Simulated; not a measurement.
# Ce2B4Ru4, PBE: a self-consistent calculation at fixed positions

Program: an electronic-structure code (development build), plane waves with its own PAW datasets. The cell is strained, with displaced atoms. It was generated, and needn't be a real material.

## Input

Lengths are in Å, energies in eV and positions fractional. Keys for the starting density, mixing and convergence are left out.

```yaml
crystal:
  lattice:
    - [-3.242697, 4.639797, -0.073204]
    - [3.322362, -0.023986, 5.089739]
    - [3.271883, 4.660697, 0.010988]
  atoms:
    - { symbol: Ce, position: [0.25598, 0.491296, 0.246767] }
    - { symbol: B, position: [0.560949, 0.51289, 0.577578] }
    - { symbol: B, position: [0.920894, 0.47781, 0.94518] }
    - { symbol: B, position: [0.307281, 0.9852, 0.321763] }
    - { symbol: B, position: [0.660647, 0.99602, 0.697688] }
    - { symbol: Ce, position: [0.008775, 0.987757, 0.01017] }
    - { symbol: Ru, position: [0.865906, 0.758158, 0.639414] }
    - { symbol: Ru, position: [0.620599, 0.227864, 0.901727] }
    - { symbol: Ru, position: [0.391872, 0.736061, 0.633641] }
    - { symbol: Ru, position: [0.6431, 0.28136, 0.362524] }
kpoints:
  mp_grid: { grid: [4, 4, 4], shift: [0.5, 0.5, 0.0] }
magnetization:
  spin_polarized: false
scf:
  occupations: { method: fermi_dirac }
  lower_state_search: "off"
hamiltonian:
  pseudopotentials: { kind: paw }
  xc: pbe
basis:
  ecutwfc: 420
```

## Result

- Free energy: -37294.0908 eV per cell, -3729.4091 eV per atom (its zero depends on the PAW datasets)
- Energy extrapolated to zero smearing: -37293.9009 eV per cell
- Valence electrons: 100
- k-points at the start of the run: 32
- Spin: not polarised

Electrons near each atom are the smooth valence density's integral over a sphere (radii in Å: Ce 1.40, B 1.15, Ru 1.40). The spheres may overlap, only waves up to 11 Å⁻¹ are summed, and the values aren't ionic charges.

| Atom | Electrons |
|---|---|
| Ce 1 | 9.30 |
| B 2 | 3.17 |
| B 3 | 3.17 |
| B 4 | 2.98 |
| B 5 | 3.11 |
| Ce 6 | 9.29 |
| Ru 7 | 15.53 |
| Ru 8 | 15.60 |
| Ru 9 | 15.65 |
| Ru 10 | 15.49 |

Long-wave Fourier components of the smooth valence density, as its integral over the cell times exp(-iG·r), in electrons:

| h k l | d, Å | Re | Im |
|---|---|---|---|
| 0 1 0 | 5.046 | -1.24 | 0.66 |
| 1 -1 0 | 4.762 | -9.11 | -10.0 |
| 0 1 1 | 4.754 | -12.7 | -10.7 |
| 0 0 1 | 4.702 | -8.29 | 10.7 |
| 1 0 1 | 4.650 | -0.11 | -1.25 |
| 1 0 0 | 4.650 | -13.4 | 13.9 |
| 1 -1 1 | 3.443 | -1.30 | -0.72 |
| 1 1 1 | 3.396 | 4.14 | 0.05 |
| 1 -1 -1 | 3.256 | 0.13 | -3.82 |
| 1 -2 0 | 2.881 | 17.8 | -20.1 |
| 0 2 1 | 2.865 | 18.9 | -18.7 |
| 0 1 -1 | 2.831 | 20.9 | -18.3 |
| 1 1 0 | 2.807 | 16.2 | 14.0 |
| 1 -2 -1 | 2.769 | 5.74 | -1.13 |

This state isn't known to be the ground state.
